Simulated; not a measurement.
# PSrS4Zn, a composed functional: a self-consistent calculation at fixed positions

Program: an electronic-structure code (development build), plane waves with its own PAW datasets. The cell is a known structure type with other elements put in, at an estimated volume, with no exact symmetry. It was generated, and needn't be a real material.

## Input

Lengths are in Å, energies in eV and positions fractional. Keys for the starting density, mixing and convergence are left out.

```yaml
crystal:
  lattice:
    - [-0.00290777, 6.04739065, 0.00851597]
    - [6.05314201, -0.00290777, 0.00581851]
    - [3.02059699, 3.01562663, -4.6922151]
  atoms:
    - { symbol: P, position: [0.785644, 0.251209, 0.490682] }
    - { symbol: Sr, position: [0.523907, 0.476648, 0.999558] }
    - { symbol: S, position: [0.373323, 0.926699, 0.742207] }
    - { symbol: S, position: [0.085592, 0.202036, 0.211098] }
    - { symbol: S, position: [0.872605, 0.38789, 0.714201] }
    - { symbol: S, position: [0.658445, 0.606772, 0.267248] }
    - { symbol: Zn, position: [0.02409, 0.011959, 0.011439] }
kpoints:
  mp_grid: { grid: [4, 4, 4], shift: [0.5, 0.0, 0.5] }
magnetization:
  spin_polarized: false
scf:
  occupations: { method: methfessel_paxton, width: 0.0175 }
  lower_state_search: "off"
hamiltonian:
  pseudopotentials: { kind: paw }
  xc: { exchange: r2scan, correlation: pbe }
basis:
  ecutwfc: 500
```

## Result

- Free energy: -11265.1910 eV per cell, -1609.3130 eV per atom (its zero depends on the PAW datasets)
- Energy extrapolated to zero smearing: -11265.1910 eV per cell
- Valence electrons: 51
- k-points at the start of the run: 32
- Spin: not polarised

Electrons near each atom are the smooth valence density's integral over a sphere (radii in Å: P 1.39, Sr 1.40, S 1.32, Zn 1.40). The spheres may overlap, only waves up to 11 Å⁻¹ are summed, and the values aren't ionic charges.

| Atom | Electrons |
|---|---|
| P 1 | 4.85 |
| Sr 2 | 8.43 |
| S 3 | 5.33 |
| S 4 | 5.74 |
| S 5 | 5.55 |
| S 6 | 5.36 |
| Zn 7 | 11.31 |

Long-wave Fourier components of the smooth valence density, as its integral over the cell times exp(-iG·r), in electrons:

| h k l | d, Å | Re | Im |
|---|---|---|---|
| 0 1 0 | 5.093 | 1.39 | -7.47 |
| 1 0 0 | 5.092 | 5.10 | 4.18 |
| 0 1 1 | 5.085 | 3.64 | 2.87 |
| 1 0 1 | 5.079 | 4.64 | -7.37 |
| 0 0 1 | 4.699 | 13.2 | -0.75 |
| 1 -1 0 | 4.280 | 12.1 | -2.39 |
| 1 1 1 | 4.276 | 12.9 | -2.00 |
| 1 1 0 | 3.168 | 13.2 | -13.7 |
| 1 -1 -1 | 3.165 | 13.8 | 9.15 |
| 1 -1 1 | 3.163 | 18.2 | -12.8 |
| 1 1 2 | 3.158 | 14.5 | 7.77 |
| 0 2 1 | 3.027 | 4.81 | 2.40 |
| 2 0 1 | 3.024 | 4.33 | -6.43 |
| 1 0 -1 | 2.785 | 3.05 | -1.16 |

This state isn't known to be the ground state.
